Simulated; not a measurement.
# Li2S2N3, PBEsol: a self-consistent calculation at fixed positions

Program: an electronic-structure code (development build), plane waves with its own PAW datasets. The cell is a crystal's, with a point defect. It was generated, and needn't be a real material.

## Input

Lengths are in Å, energies in eV and positions fractional. Keys for the starting density, mixing and convergence are left out.

```yaml
crystal:
  lattice:
    - [-0.007794, 4.24807, -0.024991]
    - [4.25149, -0.007794, -0.027734]
    - [2.156727, 2.151566, -5.37945]
  atoms:
    - { symbol: Li, position: [0.627023, 0.419501, 0.25373] }
    - { symbol: Li, position: [0.31362, 0.642175, 0.759504] }
    - { symbol: S, position: [0.883703, 0.159914, 0.741284] }
    - { symbol: S, position: [0.107078, 0.8577, 0.257189] }
    - { symbol: "N", position: [0.354093, 0.099199, 0.846523] }
    - { symbol: "N", position: [0.683754, 0.923691, 0.17723] }
    - { symbol: "N", position: [0.937895, 0.631484, 0.656762] }
kpoints:
  mp_grid: { grid: [5, 5, 4], shift: [0.5, 0.5, 0.5] }
magnetization:
  spin_polarized: false
scf:
  occupations: { method: cold, width: 0.0894 }
  lower_state_search: "off"
hamiltonian:
  pseudopotentials: { kind: paw }
  xc: pbesol
basis:
  ecutwfc: 420
```

## Result

- Free energy: -3305.9522 eV per cell, -472.2789 eV per atom (its zero depends on the PAW datasets)
- Energy extrapolated to zero smearing: -3305.9520 eV per cell
- Valence electrons: 33
- k-points at the start of the run: 50
- Spin: not polarised

Electrons near each atom are the smooth valence density's integral over a sphere (radii in Å: Li 1.40, S 1.32, N 1.02). The spheres may overlap, only waves up to 11 Å⁻¹ are summed, and the values aren't ionic charges.

| Atom | Electrons |
|---|---|
| Li 1 | 2.70 |
| Li 2 | 3.12 |
| S 3 | 5.18 |
| S 4 | 5.11 |
| N 5 | 4.50 |
| N 6 | 4.50 |
| N 7 | 4.63 |

Long-wave Fourier components of the smooth valence density, as its integral over the cell times exp(-iG·r), in electrons:

| h k l | d, Å | Re | Im |
|---|---|---|---|
| 0 0 1 | 5.353 | 1.68 | 3.40 |
| 0 1 1 | 3.969 | 8.82 | -4.63 |
| 1 0 1 | 3.964 | -0.96 | 1.76 |
| 0 1 0 | 3.933 | 4.98 | 2.99 |
| 1 0 0 | 3.933 | 2.74 | 1.56 |
| 1 -1 0 | 3.011 | -1.81 | -3.30 |
| 1 1 1 | 2.999 | 0.12 | -3.15 |
| 0 1 2 | 2.751 | 3.01 | 0.29 |
| 1 0 2 | 2.748 | 5.16 | -4.49 |
| 1 0 -1 | 2.716 | -7.25 | -3.24 |
| 0 1 -1 | 2.716 | 1.71 | 0.36 |
| 0 0 2 | 2.676 | -11.6 | -2.15 |
| 1 1 2 | 2.636 | -0.18 | 0.62 |
| 1 -1 -1 | 2.625 | 0.11 | 3.80 |

This state isn't known to be the ground state.
